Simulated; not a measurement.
# Cu8Te12Hf4, a composed functional: a self-consistent calculation at fixed positions

Program: an electronic-structure code (development build), plane waves with its own PAW datasets. The cell is strained, with displaced atoms. It was generated, and needn't be a real material.

## Input

Lengths are in Å, energies in eV and positions fractional. Keys for the starting density, mixing and convergence are left out.

```yaml
crystal:
  lattice:
    - [0.106374, 8.002457, -0.025935]
    - [10.138804, -1.868185, -0.12487]
    - [1.052129, 4.035931, -7.063818]
  atoms:
    - { symbol: Cu, position: [0.408923, 0.913619, 0.145507] }
    - { symbol: Cu, position: [0.907958, 0.910534, 0.135513] }
    - { symbol: Cu, position: [0.100665, 0.095855, 0.841182] }
    - { symbol: Cu, position: [0.605609, 0.090524, 0.850766] }
    - { symbol: Te, position: [0.017743, 0.832089, 0.358638] }
    - { symbol: Te, position: [0.515483, 0.824617, 0.383355] }
    - { symbol: Te, position: [0.468827, 0.15863, 0.635456] }
    - { symbol: Te, position: [0.975995, 0.160531, 0.637301] }
    - { symbol: Te, position: [0.221681, 0.493226, 0.794046] }
    - { symbol: Te, position: [0.730853, 0.495103, 0.772176] }
    - { symbol: Te, position: [0.259886, 0.50132, 0.240413] }
    - { symbol: Te, position: [0.77744, 0.509189, 0.230689] }
    - { symbol: Cu, position: [0.420935, 0.573247, 0.439644] }
    - { symbol: Cu, position: [0.941525, 0.569856, 0.41938] }
    - { symbol: Cu, position: [0.08537, 0.420028, 0.569438] }
    - { symbol: Cu, position: [0.578612, 0.424941, 0.557612] }
    - { symbol: Te, position: [0.055604, 0.83667, 0.831177] }
    - { symbol: Te, position: [0.540478, 0.832525, 0.811291] }
    - { symbol: Te, position: [0.44946, 0.173327, 0.189463] }
    - { symbol: Te, position: [0.961838, 0.171956, 0.183113] }
    - { symbol: Hf, position: [0.155827, 0.708629, 0.037358] }
    - { symbol: Hf, position: [0.647882, 0.716524, 0.060027] }
    - { symbol: Hf, position: [0.347953, 0.303507, 0.950477] }
    - { symbol: Hf, position: [0.852915, 0.293017, 0.944455] }
kpoints:
  mp_grid: { grid: [3, 2, 3], shift: [0.5, 0.5, 0.0] }
magnetization:
  spin_polarized: false
scf:
  occupations: { method: fermi_dirac, width: 0.0492 }
  lower_state_search: "off"
hamiltonian:
  pseudopotentials: { kind: paw }
  xc: { exchange: rpbe, correlation: lyp }
basis:
  ecutwfc: 420
```

## Result

- Free energy: -199758.2387 eV per cell, -8323.2599 eV per atom (its zero depends on the PAW datasets)
- Energy extrapolated to zero smearing: -199758.2383 eV per cell
- Valence electrons: 448
- k-points at the start of the run: 9
- Spin: not polarised

Electrons near each atom are the smooth valence density's integral over a sphere (radii in Å: Cu 1.40, Te 1.40, Hf 1.40). The spheres may overlap, only waves up to 11 Å⁻¹ are summed, and the values aren't ionic charges.

| Atom | Electrons |
|---|---|
| Cu 1 | 18.59 |
| Cu 2 | 18.77 |
| Cu 3 | 18.79 |
| Cu 4 | 18.65 |
| Te 5 | 14.29 |
| Te 6 | 14.28 |
| Te 7 | 14.25 |
| Te 8 | 14.33 |
| Te 9 | 14.36 |
| Te 10 | 14.30 |
| Te 11 | 14.38 |
| Te 12 | 14.37 |
| Cu 13 | 18.79 |
| Cu 14 | 18.86 |
| Cu 15 | 18.83 |
| Cu 16 | 18.78 |
| Te 17 | 14.43 |
| Te 18 | 14.30 |
| Te 19 | 14.27 |
| Te 20 | 14.29 |
| Hf 21 | 24.10 |
| Hf 22 | 23.91 |
| Hf 23 | 23.97 |
| Hf 24 | 23.97 |

Long-wave Fourier components of the smooth valence density, as its integral over the cell times exp(-iG·r), in electrons:

| h k l | d, Å | Re | Im |
|---|---|---|---|
| 0 1 0 | 10.044 | -30.4 | -1.00 |
| 0 0 1 | 7.037 | 61.4 | 1.29 |
| 1 0 1 | 6.986 | 7.00 | -0.49 |
| 1 0 0 | 6.776 | 2.86 | -6.56 |
| 1 -1 0 | 6.299 | -1.44 | 7.03 |
| 0 1 1 | 6.228 | 119 | 6.50 |
| 1 -1 1 | 5.951 | -4.66 | -1.99 |
| 1 1 1 | 5.541 | 3.45 | 8.93 |
| 0 1 -1 | 5.389 | -9.42 | -1.87 |
| 1 1 0 | 5.117 | -2.15 | 0.11 |
| 0 2 0 | 5.022 | -7.16 | 5.15 |
| 1 -2 0 | 4.543 | 1.51 | 1.53 |
| 0 2 1 | 4.420 | -71.2 | 7.36 |
| 1 -2 1 | 4.233 | -7.01 | -3.18 |

This state isn't known to be the ground state.
